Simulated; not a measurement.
# Sb4Ca8, PBE: a self-consistent calculation at fixed positions

Program: an electronic-structure code (development build), plane waves with its own PAW datasets. The cell is strained, with displaced atoms. It was generated, and needn't be a real material.

## Input

Lengths are in Å, energies in eV and positions fractional. Keys for the starting density, mixing and convergence are left out.

```yaml
crystal:
  lattice:
    - [-2.334856, 2.334451, 8.192422]
    - [4.715084, 0.000392, 0.012871]
    - [0.000783, 9.464224, -0.035951]
  atoms:
    - { symbol: Sb, position: [0.257604, 0.163305, 0.941042] }
    - { symbol: Sb, position: [0.271115, 0.140741, 0.439938] }
    - { symbol: Ca, position: [0.309117, 0.634174, 0.162469] }
    - { symbol: Ca, position: [0.320766, 0.616239, 0.687239] }
    - { symbol: Ca, position: [0.660651, 0.340317, 0.834203] }
    - { symbol: Ca, position: [0.629205, 0.367075, 0.320707] }
    - { symbol: Ca, position: [0.007169, 0.948982, 0.261271] }
    - { symbol: Ca, position: [0.006451, 0.000979, 0.7676] }
    - { symbol: Ca, position: [0.025786, 0.546222, 0.027352] }
    - { symbol: Ca, position: [0.000531, 0.45081, 0.505321] }
    - { symbol: Sb, position: [0.706049, 0.916578, 0.589653] }
    - { symbol: Sb, position: [0.737837, 0.929306, 0.06488] }
kpoints:
  mp_grid: { grid: [3, 4, 2], shift: [0.5, 0.0, 0.0] }
magnetization:
  spin_polarized: false
scf:
  occupations: { method: fermi_dirac }
  lower_state_search: "off"
hamiltonian:
  pseudopotentials: { kind: paw }
  xc: pbe
basis:
  ecutwfc: 420
```

## Result

- Free energy: -40481.5627 eV per cell, -3373.4636 eV per atom (its zero depends on the PAW datasets)
- Energy extrapolated to zero smearing: -40481.5110 eV per cell
- Valence electrons: 140
- k-points at the start of the run: 14
- Spin: not polarised

Electrons near each atom are the smooth valence density's integral over a sphere (radii in Å: Sb 1.40, Ca 1.40). The spheres may overlap, only waves up to 11 Å⁻¹ are summed, and the values aren't ionic charges.

| Atom | Electrons |
|---|---|
| Sb 1 | 13.33 |
| Sb 2 | 13.25 |
| Ca 3 | 8.44 |
| Ca 4 | 8.42 |
| Ca 5 | 8.39 |
| Ca 6 | 8.37 |
| Ca 7 | 8.53 |
| Ca 8 | 8.51 |
| Ca 9 | 8.59 |
| Ca 10 | 8.51 |
| Sb 11 | 13.19 |
| Sb 12 | 13.20 |

Long-wave Fourier components of the smooth valence density, as its integral over the cell times exp(-iG·r), in electrons:

| h k l | d, Å | Re | Im |
|---|---|---|---|
| 0 0 1 | 9.112 | 3.22 | 0.84 |
| 1 0 0 | 8.208 | 10.6 | -4.99 |
| 1 0 1 | 7.132 | 1.12 | -2.02 |
| 1 0 -1 | 5.414 | 5.31 | 1.33 |
| 0 0 2 | 4.556 | 13.2 | -3.15 |
| 0 1 0 | 4.538 | 15.1 | -7.37 |
| 1 0 2 | 4.538 | 18.5 | -4.23 |
| 1 -1 0 | 4.525 | 15.4 | 5.40 |
| 2 0 1 | 4.190 | -4.15 | -3.97 |
| 0 1 1 | 4.187 | 2.31 | 5.05 |
| 1 -1 1 | 4.181 | -5.74 | 0.41 |
| 2 0 0 | 4.104 | -27.6 | -10.3 |
| 0 1 -1 | 3.948 | -2.40 | 0.89 |
| 1 -1 -1 | 3.936 | 7.26 | -0.83 |

This state isn't known to be the ground state.
